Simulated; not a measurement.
# Pt2Mg, HSE06: a self-consistent calculation at fixed positions

Program: an electronic-structure code (development build), plane waves with its own PAW datasets. The cell is a crystal's, with a point defect. It was generated, and needn't be a real material.

## Input

Lengths are in Å, energies in eV and positions fractional. Keys for the starting density, mixing and convergence are left out.

```yaml
crystal:
  lattice:
    - [3.274935, -0.03372, 0.005118]
    - [-1.66667, 2.654992, 0.071176]
    - [0.008505, 0.141492, 5.37084]
  atoms:
    - { symbol: Pt, position: [0.956729, 0.991388, 0.972943] }
    - { symbol: Mg, position: [0.288363, 0.671211, 0.240296] }
    - { symbol: Pt, position: [0.683241, 0.386955, 0.735722] }
kpoints:
  mp_grid: { grid: [4, 5, 2], shift: [0, 0, 0] }
magnetization:
  spin_polarized: false
scf:
  occupations: { method: cold, width: 0.0121 }
hamiltonian:
  pseudopotentials: { kind: paw }
  xc: hse06
basis:
  ecutwfc: 420
```

## Result

The hybrid ran on the mesh above. Its free energy and density were then corrected to a 6×7×4 mesh, by adding the change that a PBE run showed between the two meshes.

- Free energy: -26968.8550 eV per cell, -8989.6183 eV per atom (its zero depends on the PAW datasets)
- Valence electrons: 46
- k-points at the start of the run: 22
- Spin: not polarised

Electrons near each atom are the smooth valence density's integral over a sphere (radii in Å: Pt 1.40, Mg 1.40). The spheres may overlap, only waves up to 11 Å⁻¹ are summed, and the values aren't ionic charges.

| Atom | Electrons |
|---|---|
| Pt 1 | 18.36 |
| Mg 2 | 9.75 |
| Pt 3 | 17.96 |

Long-wave Fourier components of the smooth valence density, as its integral over the cell times exp(-iG·r), in electrons:

| h k l | d, Å | Re | Im |
|---|---|---|---|
| 0 0 1 | 5.365 | 14.2 | 9.03 |
| 1 -1 0 | 2.808 | 1.97 | -2.94 |
| 1 0 0 | 2.755 | 3.97 | 5.18 |
| 0 0 2 | 2.682 | -7.05 | 0.53 |
| 0 1 0 | 2.635 | -0.85 | 0.21 |
| 1 -1 -1 | 2.514 | -4.07 | -0.75 |
| 1 0 1 | 2.483 | -6.12 | 0.61 |
| 1 -1 1 | 2.462 | 20.7 | 6.54 |
| 1 0 -1 | 2.420 | 22.6 | 1.77 |
| 0 1 1 | 2.417 | 20.0 | -0.74 |
| 0 1 -1 | 2.316 | -2.37 | 3.07 |
| 1 -1 -2 | 1.965 | 12.6 | 0.52 |
| 1 0 2 | 1.953 | 9.08 | 4.02 |
| 0 1 2 | 1.933 | 12.7 | 2.41 |

This state isn't known to be the ground state.
